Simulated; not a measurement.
# PbPd2Y, r2SCAN +U: a self-consistent calculation at fixed positions

Program: an electronic-structure code (development build), plane waves with its own PAW datasets. The cell is strained, with displaced atoms. It was generated, and needn't be a real material.

## Input

Lengths are in Å, energies in eV and positions fractional. Keys for the starting density, mixing and convergence are left out.

```yaml
crystal:
  lattice:
    - [0.011059, 3.374725, 3.36673]
    - [3.328885, -0.004221, 3.382011]
    - [3.305363, 3.366483, 0.019301]
  atoms:
    - { symbol: Pb, position: [0.009244, 0.053634, 0.994524] }
    - { symbol: Pd, position: [0.300001, 0.239409, 0.263756] }
    - { symbol: Pd, position: [0.712702, 0.714235, 0.812732] }
    - { symbol: "Y", position: [0.468017, 0.483368, 0.569326] }
kpoints:
  mp_grid: { grid: [5, 5, 5], shift: [0.0, 0.0, 0.0] }
magnetization:
  spin_polarized: true
  magnetic_field: -38.29
scf:
  occupations: { method: gaussian, width: 0.1126 }
hamiltonian:
  pseudopotentials: { kind: paw }
  xc: r2scan
  hubbard:
    projectors: all-electron-ortho-atomic
    sites: [{ species: Pd, l: d, u: 2.28, j: 0.53 }]
basis:
  ecutwfc: 500
```

## Result

- Free energy: -29753.3587 eV per cell, -7438.3397 eV per atom (its zero depends on the PAW datasets)
- Energy extrapolated to zero smearing: -29753.3527 eV per cell
- Valence electrons: 61
- k-points at the start of the run: 63
- Spin: collinear, with every site's spin moment under 0.01 μB

Electrons near each atom are the smooth valence density's integral over a sphere (radii in Å: Pb 1.40, Pd 1.40, Y 1.40). The spheres may overlap, only waves up to 11 Å⁻¹ are summed, and the values aren't ionic charges.

| Atom | Electrons |
|---|---|
| Pb 1 | 12.29 |
| Pd 2 | 17.51 |
| Pd 3 | 17.54 |
| Y 4 | 9.00 |

Long-wave Fourier components of the smooth valence density, as the integral over the cell of the density times exp(-iG·r), in electrons:

| h k l | d, Å | Re | Im |
|---|---|---|---|
| 0 1 0 | 3.884 | 0.00 | -4.12 |
| 1 1 1 | 3.878 | 7.56 | -3.17 |
| 1 0 0 | 3.860 | -4.71 | -1.60 |
| 0 0 1 | 3.848 | 7.39 | 2.13 |
| 1 0 1 | 3.373 | -10.2 | 5.44 |
| 1 1 0 | 3.365 | -10.4 | -3.97 |
| 0 1 1 | 3.311 | -11.7 | -2.00 |
| 2 1 1 | 2.383 | 25.4 | -4.92 |
| 0 1 -1 | 2.381 | 25.4 | 6.81 |
| 1 2 1 | 2.372 | 26.0 | -3.45 |
| 1 -1 0 | 2.367 | 27.1 | -1.50 |
| 1 1 2 | 2.358 | 25.6 | -10.5 |
| 1 0 -1 | 2.348 | 24.9 | 5.05 |
| 1 -1 1 | 2.033 | 0.79 | 2.61 |

This state isn't known to be the ground state.
